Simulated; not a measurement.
# O4Ag3K4, a composed functional: a self-consistent calculation at fixed positions

Program: an electronic-structure code (development build), plane waves with its own PAW datasets. The cell is a crystal's, with a point defect. It was generated, and needn't be a real material.

## Input

Lengths are in Å, energies in eV and positions fractional. Keys for the starting density, mixing and convergence are left out.

```yaml
crystal:
  lattice:
    - [0.093143, 0.116228, 5.366923]
    - [4.747024, -4.716737, 2.662492]
    - [4.766036, 4.828893, -2.493277]
  atoms:
    - { symbol: O, position: [0.260435, 0.201523, 0.192992] }
    - { symbol: O, position: [0.50252, 0.237537, 0.772979] }
    - { symbol: O, position: [0.267227, 0.82288, 0.792132] }
    - { symbol: O, position: [0.971482, 0.79515, 0.214769] }
    - { symbol: Ag, position: [0.369185, 0.219615, 0.463185] }
    - { symbol: Ag, position: [0.376358, 0.487309, 0.795588] }
    - { symbol: Ag, position: [0.139843, 0.506808, 0.206765] }
    - { symbol: K, position: [0.754397, 0.162608, 0.175956] }
    - { symbol: K, position: [0.074235, 0.202992, 0.843498] }
    - { symbol: K, position: [0.782843, 0.813293, 0.834046] }
    - { symbol: K, position: [0.443729, 0.812569, 0.165953] }
kpoints:
  mp_grid: { grid: [4, 3, 3], shift: [0.5, 0.0, 0.0] }
magnetization:
  spin_polarized: false
scf:
  occupations: { method: fermi_dirac }
  lower_state_search: "off"
hamiltonian:
  pseudopotentials: { kind: paw }
  xc: { exchange: pbe, correlation: lda }
total_charge: -1
basis:
  ecutwfc: 420
```

## Result

- Free energy: -31457.0855 eV per cell, -2859.7350 eV per atom (its zero depends on the PAW datasets)
- Energy extrapolated to zero smearing: -31457.0853 eV per cell
- Valence electrons: 118
- k-points at the start of the run: 18
- Spin: not polarised

Electrons near each atom are the smooth valence density's integral over a sphere (radii in Å: O 0.95, Ag 1.40, K 1.40). The spheres may overlap, only waves up to 11 Å⁻¹ are summed, and the values aren't ionic charges.

| Atom | Electrons |
|---|---|
| O 1 | 5.78 |
| O 2 | 5.88 |
| O 3 | 5.56 |
| O 4 | 5.65 |
| Ag 5 | 18.52 |
| Ag 6 | 18.89 |
| Ag 7 | 18.43 |
| K 8 | 7.94 |
| K 9 | 7.97 |
| K 10 | 7.92 |
| K 11 | 7.95 |

Long-wave Fourier components of the smooth valence density, as its integral over the cell times exp(-iG·r), in electrons:

| h k l | d, Å | Re | Im |
|---|---|---|---|
| 0 0 1 | 6.850 | 14.1 | -4.22 |
| 0 1 0 | 6.699 | -12.5 | -17.5 |
| 0 1 -1 | 4.827 | -4.18 | 17.3 |
| 1 0 0 | 4.774 | -11.7 | -37.3 |
| 0 1 1 | 4.753 | -5.36 | 12.6 |
| 1 1 0 | 4.740 | -14.1 | 33.7 |
| 1 1 -1 | 4.604 | 8.08 | -24.4 |
| 1 0 -1 | 4.602 | 12.7 | 22.8 |
| 1 0 1 | 3.468 | 8.01 | -11.5 |
| 1 1 1 | 3.441 | 13.6 | 14.4 |
| 0 0 2 | 3.425 | -39.3 | 5.74 |
| 1 -1 0 | 3.375 | 11.8 | 7.42 |
| 0 2 0 | 3.350 | -16.6 | -1.01 |
| 1 2 0 | 3.339 | 6.24 | -8.81 |

This state isn't known to be the ground state.
